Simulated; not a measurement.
# C4Ce2B4, PBE: a self-consistent calculation at fixed positions

Program: an electronic-structure code (development build), plane waves with its own PAW datasets. The cell is a known structure type with other elements put in, at an estimated volume. It was generated, and needn't be a real material.

## Input

Lengths are in Å, energies in eV and positions fractional. Keys for the starting density, mixing and convergence are left out.

```yaml
crystal:
  lattice:
    - [5.43545746, 0.0, 0.0]
    - [0.0, 5.43545746, 0.0]
    - [0.0, 0.0, 3.85325342]
  atoms:
    - { symbol: C, position: [0.1601, 0.6601, 0.5] }
    - { symbol: C, position: [0.3399, 0.1601, 0.5] }
    - { symbol: C, position: [0.8399, 0.3399, 0.5] }
    - { symbol: C, position: [0.6601, 0.8399, 0.5] }
    - { symbol: Ce, position: [0.0, 0.0, 0.0], spin: 1.0 }
    - { symbol: Ce, position: [0.5, 0.5, 0.0], spin: -1.0 }
    - { symbol: B, position: [0.3618, 0.8618, 0.5] }
    - { symbol: B, position: [0.1382, 0.3618, 0.5] }
    - { symbol: B, position: [0.6382, 0.1382, 0.5] }
    - { symbol: B, position: [0.8618, 0.6382, 0.5] }
kpoints:
  mp_grid: { grid: [4, 4, 5], shift: [0.5, 0.5, 0.5] }
magnetization:
  spin_polarized: true
scf:
  occupations: { method: fermi_dirac, width: 0.0125 }
hamiltonian:
  pseudopotentials: { kind: paw }
  xc: pbe
basis:
  ecutwfc: 420
```

## Result

- Free energy: -14782.7854 eV per cell, -1478.2785 eV per atom (its zero depends on the PAW datasets)
- Energy extrapolated to zero smearing: -14782.7812 eV per cell
- Valence electrons: 52
- k-points at the start of the run: 12
- Spin: collinear
- Total spin moment of the cell: about 0.0 μB

Electrons near each atom are the smooth valence density's integral over a sphere (radii in Å: C 1.06, Ce 1.40, B 1.15). The spheres may overlap, only waves up to 11 Å⁻¹ are summed, and the values aren't ionic charges. The spin moments are the program's own, from other spheres that don't overlap.

| Atom | Electrons | Spin moment, μB |
|---|---|---|
| C 1 | 4.22 | 0.00 |
| C 2 | 4.22 | 0.00 |
| C 3 | 4.22 | 0.00 |
| C 4 | 4.22 | 0.00 |
| Ce 5 | 9.38 | 0.60 |
| Ce 6 | 9.38 | -0.60 |
| B 7 | 3.68 | 0.00 |
| B 8 | 3.68 | 0.00 |
| B 9 | 3.68 | 0.00 |
| B 10 | 3.68 | 0.00 |

Long-wave Fourier components of the smooth valence density, as its integral over the cell times exp(-iG·r), in electrons:

| h k l | d, Å | Re | Im |
|---|---|---|---|
| 0 0 1 | 3.853 | -6.26 | 0.00 |
| 1 1 0 | 3.843 | 6.48 | 0.00 |
| 1 -1 0 | 3.843 | 6.48 | 0.00 |
| 1 1 1 | 2.721 | 12.0 | 0.00 |
| 1 1 -1 | 2.721 | 12.0 | 0.00 |
| 1 -1 1 | 2.721 | 12.0 | 0.00 |
| 1 -1 -1 | 2.721 | 12.0 | 0.00 |
| 0 2 0 | 2.718 | 2.95 | 0.00 |
| 2 0 0 | 2.718 | 2.95 | 0.00 |
| 1 2 0 | 2.431 | -2.84 | 0.00 |
| 1 -2 0 | 2.431 | 2.84 | 0.00 |
| 2 1 0 | 2.431 | 2.84 | 0.00 |
| 2 -1 0 | 2.431 | -2.84 | 0.00 |
| 0 2 1 | 2.221 | 7.82 | 0.00 |

This state isn't known to be the ground state. An open f shell has many self-consistent states, and a run often ends in a higher one.
